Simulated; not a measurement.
# Si4Ni, a composed functional: a self-consistent calculation at fixed positions

Program: an electronic-structure code (development build), plane waves with its own PAW datasets. The cell is a known structure type with other elements put in, at an estimated volume. It was generated, and needn't be a real material.

## Input

Lengths are in Å, energies in eV and positions fractional. Keys for the starting density, mixing and convergence are left out.

```yaml
crystal:
  lattice:
    - [1.44160703, 3.34100726, 3.08931381]
    - [1.44160703, -3.34100726, 3.08931381]
    - [1.98406166, 0.0, -3.08931381]
  atoms:
    - { symbol: Si, position: [0.5427, 0.8569, 0.2029] }
    - { symbol: Si, position: [0.1431, 0.4573, 0.7971] }
    - { symbol: Si, position: [0.4573, 0.1431, 0.7971] }
    - { symbol: Si, position: [0.8569, 0.5427, 0.2029] }
    - { symbol: Ni, position: [0.0, 0.0, 0.0], spin: 2.0 }
kpoints:
  mp_grid: { grid: [4, 4, 6], shift: [0, 0, 0] }
magnetization:
  spin_polarized: true
scf:
  occupations: { method: gaussian, width: 0.0444 }
hamiltonian:
  pseudopotentials: { kind: paw }
  xc: { exchange: pbe, correlation: pbe, exx: { coeff: 0.305 } }
basis:
  ecutwfc: 420
```

## Result

- Free energy: -8380.7253 eV per cell, -1676.1451 eV per atom (its zero depends on the PAW datasets)
- Energy extrapolated to zero smearing: -8380.7250 eV per cell
- Valence electrons: 34
- k-points at the start of the run: 34
- Spin: collinear, with every site's spin moment under 0.01 μB

Electrons near each atom are the smooth valence density's integral over a sphere (radii in Å: Si 1.40, Ni 1.38). The spheres may overlap, only waves up to 11 Å⁻¹ are summed, and the values aren't ionic charges.

| Atom | Electrons |
|---|---|
| Si 1 | 4.01 |
| Si 2 | 4.01 |
| Si 3 | 4.01 |
| Si 4 | 4.01 |
| Ni 5 | 17.75 |

Long-wave Fourier components of the smooth valence density, as its integral over the cell times exp(-iG·r), in electrons:

| h k l | d, Å | Re | Im |
|---|---|---|---|
| 0 1 0 | 4.365 | 14.1 | 0.00 |
| 1 0 0 | 4.365 | 14.1 | 0.00 |
| 1 -1 0 | 3.341 | 12.0 | 0.00 |
| 0 1 -1 | 3.218 | 11.2 | 0.00 |
| 1 0 -1 | 3.218 | 11.2 | 0.00 |
| 0 0 1 | 3.104 | 15.5 | 0.00 |
| 1 1 -1 | 3.089 | 15.6 | 0.00 |
| 1 1 0 | 2.882 | 10.3 | 0.00 |
| 1 -1 1 | 2.274 | 11.6 | 0.00 |
| 1 -1 -1 | 2.274 | 11.6 | 0.00 |
| 0 2 -1 | 2.268 | 11.5 | 0.00 |
| 2 0 -1 | 2.268 | 11.5 | 0.00 |
| 0 2 0 | 2.182 | 11.6 | 0.00 |
| 2 0 0 | 2.182 | 11.6 | 0.00 |

This state isn't known to be the ground state.
